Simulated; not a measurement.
# PbNBi3, RPBE with spin-orbit coupling: a self-consistent calculation at fixed positions

Program: an electronic-structure code (development build), plane waves with its own PAW datasets. The cell is a known structure type with other elements put in, at an estimated volume, with no exact symmetry. It was generated, and needn't be a real material.

## Input

Lengths are in Å, energies in eV and positions fractional. Keys for the starting density, mixing and convergence are left out.

```yaml
crystal:
  lattice:
    - [5.12676271, -0.10855047, 0.03778451]
    - [-0.10855047, 5.17141847, 0.03966083]
    - [0.03778451, 0.03966083, 5.25586959]
  atoms:
    - { symbol: Pb, position: [0.510168, 0.511248, 0.528483] }
    - { symbol: "N", position: [0.039115, 0.016588, 0.986024] }
    - { symbol: Bi, position: [0.007713, 0.493887, 0.510393] }
    - { symbol: Bi, position: [0.547274, 0.009605, 0.532262] }
    - { symbol: Bi, position: [0.476075, 0.501724, 0.991024] }
kpoints:
  mp_grid: { grid: [4, 4, 4], shift: [0.0, 0.5, 0.5] }
magnetization:
  noncollinear: true
  spin_orbit: true
scf:
  occupations: { method: fermi_dirac }
hamiltonian:
  pseudopotentials: { kind: paw_fr }
  xc: rpbe
basis:
  ecutwfc: 420
```

## Result

- Free energy: -49693.5280 eV per cell, -9938.7056 eV per atom (its zero depends on the PAW datasets)
- Energy extrapolated to zero smearing: -49693.4325 eV per cell
- Valence electrons: 64
- k-points at the start of the run: 32
- Spin: spinor wavefunctions, with every site's spin moment under 0.01 μB

Electrons near each atom are the smooth valence density's integral over a sphere (radii in Å: Pb 1.40, N 1.02, Bi 1.40). The spheres may overlap, only waves up to 11 Å⁻¹ are summed, and the values aren't ionic charges.

| Atom | Electrons |
|---|---|
| Pb 1 | 12.91 |
| N 2 | 4.16 |
| Bi 3 | 13.07 |
| Bi 4 | 13.05 |
| Bi 5 | 13.05 |

Long-wave Fourier components of the smooth valence density, as its integral over the cell times exp(-iG·r), in electrons:

| h k l | d, Å | Re | Im |
|---|---|---|---|
| 0 0 1 | 5.255 | -17.9 | 6.17 |
| 0 1 0 | 5.168 | -18.2 | -0.74 |
| 1 0 0 | 5.123 | -17.6 | 0.70 |
| 1 -1 0 | 3.718 | 3.47 | 4.15 |
| 0 1 1 | 3.714 | 3.39 | -0.49 |
| 1 0 1 | 3.696 | 2.11 | -8.27 |
| 0 1 -1 | 3.656 | 3.27 | 0.51 |
| 1 0 -1 | 3.641 | 3.04 | -2.18 |
| 1 1 0 | 3.563 | 3.50 | 2.17 |
| 1 -1 -1 | 3.035 | 19.7 | -1.76 |
| 1 -1 1 | 3.034 | 18.7 | -1.77 |
| 1 1 1 | 2.979 | 18.2 | -1.77 |
| 1 1 -1 | 2.921 | 18.5 | -1.79 |
| 0 0 2 | 2.627 | 28.5 | -4.57 |

This state isn't known to be the ground state.
